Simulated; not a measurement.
# KTe2Er, PBE: a self-consistent calculation at fixed positions

Program: an electronic-structure code (development build), plane waves with its own PAW datasets. The cell is a known structure type with other elements put in, then strained and with its atoms displaced. It was generated, and needn't be a real material.

## Input

Lengths are in Å, energies in eV and positions fractional. Keys for the starting density, mixing and convergence are left out.

```yaml
crystal:
  lattice:
    - [2.269319, 4.093166, -0.025084]
    - [-2.227977, 4.069297, 0.017668]
    - [-2.316309, 1.341006, 7.765641]
  atoms:
    - { symbol: K, position: [0.496309, 0.00609, 0.495877] }
    - { symbol: Te, position: [0.249679, 0.49997, 0.774367] }
    - { symbol: Te, position: [0.735053, 0.524135, 0.221712] }
    - { symbol: Er, position: [0.00181, 0.996336, 0.000315] }
kpoints:
  mp_grid: { grid: [5, 5, 3], shift: [0.0, 0.5, 0.0] }
magnetization:
  spin_polarized: false
scf:
  occupations: { method: fermi_dirac }
  lower_state_search: "off"
hamiltonian:
  pseudopotentials: { kind: paw }
  xc: pbe
basis:
  ecutwfc: 420
```

## Result

- Free energy: -27588.7674 eV per cell, -6897.1918 eV per atom (its zero depends on the PAW datasets)
- Energy extrapolated to zero smearing: -27588.4639 eV per cell
- Valence electrons: 63
- k-points at the start of the run: 38
- Spin: not polarised

Electrons near each atom are the smooth valence density's integral over a sphere (radii in Å: K 1.40, Te 1.40, Er 1.40). The spheres may overlap, only waves up to 11 Å⁻¹ are summed, and the values aren't ionic charges.

| Atom | Electrons |
|---|---|
| K 1 | 7.86 |
| Te 2 | 14.17 |
| Te 3 | 14.18 |
| Er 4 | 19.85 |

Long-wave Fourier components of the smooth valence density, as its integral over the cell times exp(-iG·r), in electrons:

| h k l | d, Å | Re | Im |
|---|---|---|---|
| 0 0 1 | 7.744 | 17.1 | -0.18 |
| 1 1 0 | 4.021 | 9.94 | 0.31 |
| 1 0 0 | 3.888 | 9.46 | -0.38 |
| 0 1 1 | 3.877 | 8.45 | 0.56 |
| 0 0 2 | 3.872 | 1.12 | -0.28 |
| 1 1 1 | 3.848 | 0.10 | 0.58 |
| 1 0 -1 | 3.765 | 0.14 | -0.97 |
| 0 1 0 | 3.698 | 0.15 | 1.83 |
| 1 1 -1 | 3.342 | 41.2 | -0.82 |
| 0 1 2 | 3.274 | 40.3 | -0.64 |
| 1 0 1 | 3.243 | 40.2 | 1.25 |
| 1 1 2 | 3.064 | 3.86 | -0.05 |
| 1 0 -2 | 3.039 | 4.17 | -0.10 |
| 0 1 -1 | 2.974 | 4.98 | 1.09 |

This state isn't known to be the ground state.
